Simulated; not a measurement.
# Yb8Mg8Pd8N, RPBE: a self-consistent calculation at fixed positions

Program: an electronic-structure code (development build), plane waves with its own PAW datasets. The cell is a crystal's, with a point defect. It was generated, and needn't be a real material.

## Input

Lengths are in Å, energies in eV and positions fractional. Keys for the starting density, mixing and convergence are left out.

```yaml
crystal:
  lattice:
    - [7.24967, 4.086512, -0.124566]
    - [-7.372954, 4.298446, 0.017385]
    - [-0.082759, -0.107422, 8.488273]
  atoms:
    - { symbol: Yb, position: [0.147114, 0.117348, 0.658882] }
    - { symbol: Yb, position: [0.644834, 0.597885, 0.685129] }
    - { symbol: Yb, position: [0.612112, 0.15517, 0.177127] }
    - { symbol: Yb, position: [0.108346, 0.621756, 0.156215] }
    - { symbol: Yb, position: [0.925416, 0.381599, 0.825936] }
    - { symbol: Yb, position: [0.400292, 0.853609, 0.825693] }
    - { symbol: Yb, position: [0.348467, 0.371416, 0.307062] }
    - { symbol: Yb, position: [0.842964, 0.894543, 0.32137] }
    - { symbol: Mg, position: [0.187619, 0.041908, 0.065032] }
    - { symbol: Mg, position: [0.685062, 0.552583, 0.051351] }
    - { symbol: Mg, position: [0.548268, 0.189021, 0.558083] }
    - { symbol: Mg, position: [0.063859, 0.716616, 0.553272] }
    - { symbol: Mg, position: [0.943433, 0.324892, 0.451584] }
    - { symbol: Mg, position: [0.425033, 0.816162, 0.449801] }
    - { symbol: Mg, position: [0.327611, 0.465522, 0.94235] }
    - { symbol: Mg, position: [0.786246, 0.922074, 0.930642] }
    - { symbol: Pd, position: [0.747065, 0.47957, 0.341702] }
    - { symbol: Pd, position: [0.262215, 0.010533, 0.379466] }
    - { symbol: Pd, position: [0.503281, 0.264401, 0.878776] }
    - { symbol: Pd, position: [0.006121, 0.782722, 0.863557] }
    - { symbol: Pd, position: [0.006896, 0.235843, 0.111181] }
    - { symbol: Pd, position: [0.511257, 0.756885, 0.140732] }
    - { symbol: Pd, position: [0.733707, 0.021926, 0.652835] }
    - { symbol: Pd, position: [0.231192, 0.513113, 0.624475] }
    - { symbol: "N", position: [0.876456, 0.448047, 0.590545] }
kpoints:
  mp_grid: { grid: [3, 3, 2], shift: [0.0, 0.0, 0.5] }
magnetization:
  spin_polarized: false
scf:
  occupations: { method: gaussian, width: 0.0785 }
  lower_state_search: "off"
hamiltonian:
  pseudopotentials: { kind: paw }
  xc: rpbe
basis:
  ecutwfc: 420
```

## Result

- Free energy: -182113.2096 eV per cell, -7284.5284 eV per atom (its zero depends on the PAW datasets)
- Energy extrapolated to zero smearing: -182113.1811 eV per cell
- Valence electrons: 421
- k-points at the start of the run: 9
- Spin: not polarised

Electrons near each atom are the smooth valence density's integral over a sphere (radii in Å: Yb 1.40, Mg 1.40, Pd 1.40, N 1.02). The spheres may overlap, only waves up to 11 Å⁻¹ are summed, and the values aren't ionic charges.

| Atom | Electrons |
|---|---|
| Yb 1 | 22.03 |
| Yb 2 | 22.02 |
| Yb 3 | 22.08 |
| Yb 4 | 22.04 |
| Yb 5 | 22.20 |
| Yb 6 | 22.07 |
| Yb 7 | 22.06 |
| Yb 8 | 22.02 |
| Mg 9 | 9.07 |
| Mg 10 | 9.16 |
| Mg 11 | 9.12 |
| Mg 12 | 9.26 |
| Mg 13 | 9.55 |
| Mg 14 | 9.06 |
| Mg 15 | 9.09 |
| Mg 16 | 9.13 |
| Pd 17 | 17.35 |
| Pd 18 | 17.41 |
| Pd 19 | 17.32 |
| Pd 20 | 17.35 |
| Pd 21 | 17.32 |
| Pd 22 | 17.36 |
| Pd 23 | 17.34 |
| Pd 24 | 17.36 |
| N 25 | 4.85 |

Long-wave Fourier components of the smooth valence density, as the integral over the cell of the density times exp(-iG·r), in electrons:

| h k l | d, Å | Re | Im |
|---|---|---|---|
| 0 0 1 | 8.485 | 3.41 | 3.72 |
| 0 1 0 | 7.364 | -5.99 | -7.19 |
| 1 -1 0 | 7.308 | -8.25 | -1.09 |
| 1 0 0 | 7.179 | 1.07 | 0.16 |
| 0 1 -1 | 5.597 | 3.19 | 8.64 |
| 1 -1 -1 | 5.593 | -14.7 | 12.7 |
| 1 0 -1 | 5.569 | -3.51 | -3.75 |
| 0 1 1 | 5.527 | -12.7 | 3.59 |
| 1 -1 1 | 5.483 | -19.5 | 0.76 |
| 1 0 1 | 5.396 | -3.02 | 9.75 |
| 1 -2 0 | 4.267 | 18.2 | 3.25 |
| 0 0 2 | 4.242 | -50.4 | -9.74 |
| 1 1 0 | 4.190 | -9.15 | -3.85 |
| 2 -1 0 | 4.159 | -2.63 | 4.02 |

This state isn't known to be the ground state.
